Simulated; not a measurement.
# RuSr2H6, a composed functional: a self-consistent calculation at fixed positions

Program: an electronic-structure code (development build), plane waves with its own PAW datasets. The cell is strained, with displaced atoms. It was generated, and needn't be a real material.

## Input

Lengths are in Å, energies in eV and positions fractional. Keys for the starting density, mixing and convergence are left out.

```yaml
crystal:
  lattice:
    - [0.006055, 3.740897, 3.631831]
    - [3.772352, -0.046847, 3.684732]
    - [3.741904, 3.763351, -0.016399]
  atoms:
    - { symbol: Ru, position: [0.001861, 0.997245, 0.997031] }
    - { symbol: Sr, position: [0.252797, 0.237548, 0.252671] }
    - { symbol: Sr, position: [0.740999, 0.750929, 0.746881] }
    - { symbol: H, position: [0.768594, 0.220061, 0.222845] }
    - { symbol: H, position: [0.233175, 0.761719, 0.216356] }
    - { symbol: H, position: [0.232133, 0.781486, 0.753003] }
    - { symbol: H, position: [0.78016, 0.227782, 0.778447] }
    - { symbol: H, position: [0.21812, 0.216445, 0.773798] }
    - { symbol: H, position: [0.772604, 0.778865, 0.233665] }
kpoints:
  mp_grid: { grid: [4, 4, 4], shift: [0.5, 0.0, 0.5] }
magnetization:
  spin_polarized: false
scf:
  occupations: { method: fermi_dirac, width: 0.029 }
  lower_state_search: "off"
hamiltonian:
  pseudopotentials: { kind: paw }
  xc: { exchange: { rpbe: 0.82, rpw86: 0.18 }, correlation: lyp }
basis:
  ecutwfc: 420
```

## Result

- Free energy: -13101.6046 eV per cell, -1455.7338 eV per atom (its zero depends on the PAW datasets)
- Energy extrapolated to zero smearing: -13101.6046 eV per cell
- Valence electrons: 42
- k-points at the start of the run: 32
- Spin: not polarised

Electrons near each atom are the smooth valence density's integral over a sphere (radii in Å: Ru 1.40, Sr 1.40, H 0.66). The spheres may overlap, only waves up to 11 Å⁻¹ are summed, and the values aren't ionic charges.

| Atom | Electrons |
|---|---|
| Ru 1 | 15.87 |
| Sr 2 | 8.07 |
| Sr 3 | 8.07 |
| H 4 | 0.74 |
| H 5 | 0.73 |
| H 6 | 0.72 |
| H 7 | 0.75 |
| H 8 | 0.77 |
| H 9 | 0.75 |

Long-wave Fourier components of the smooth valence density, as its integral over the cell times exp(-iG·r), in electrons:

| h k l | d, Å | Re | Im |
|---|---|---|---|
| 0 1 0 | 4.359 | 14.0 | 0.26 |
| 0 0 1 | 4.312 | 13.0 | 0.24 |
| 1 1 1 | 4.286 | 13.8 | 0.34 |
| 1 0 0 | 4.276 | 12.7 | -0.17 |
| 1 0 1 | 3.775 | 1.67 | 0.01 |
| 0 1 1 | 3.754 | 1.63 | -0.07 |
| 1 1 0 | 3.666 | 1.69 | -0.68 |
| 1 -1 0 | 2.670 | 15.3 | -0.26 |
| 0 1 -1 | 2.655 | 15.2 | 0.08 |
| 1 1 2 | 2.653 | 15.2 | 0.61 |
| 1 2 1 | 2.636 | 15.1 | 1.00 |
| 1 0 -1 | 2.610 | 14.8 | -0.15 |
| 2 1 1 | 2.606 | 14.8 | 0.76 |
| 1 -1 1 | 2.287 | 6.27 | -0.01 |

This state isn't known to be the ground state.
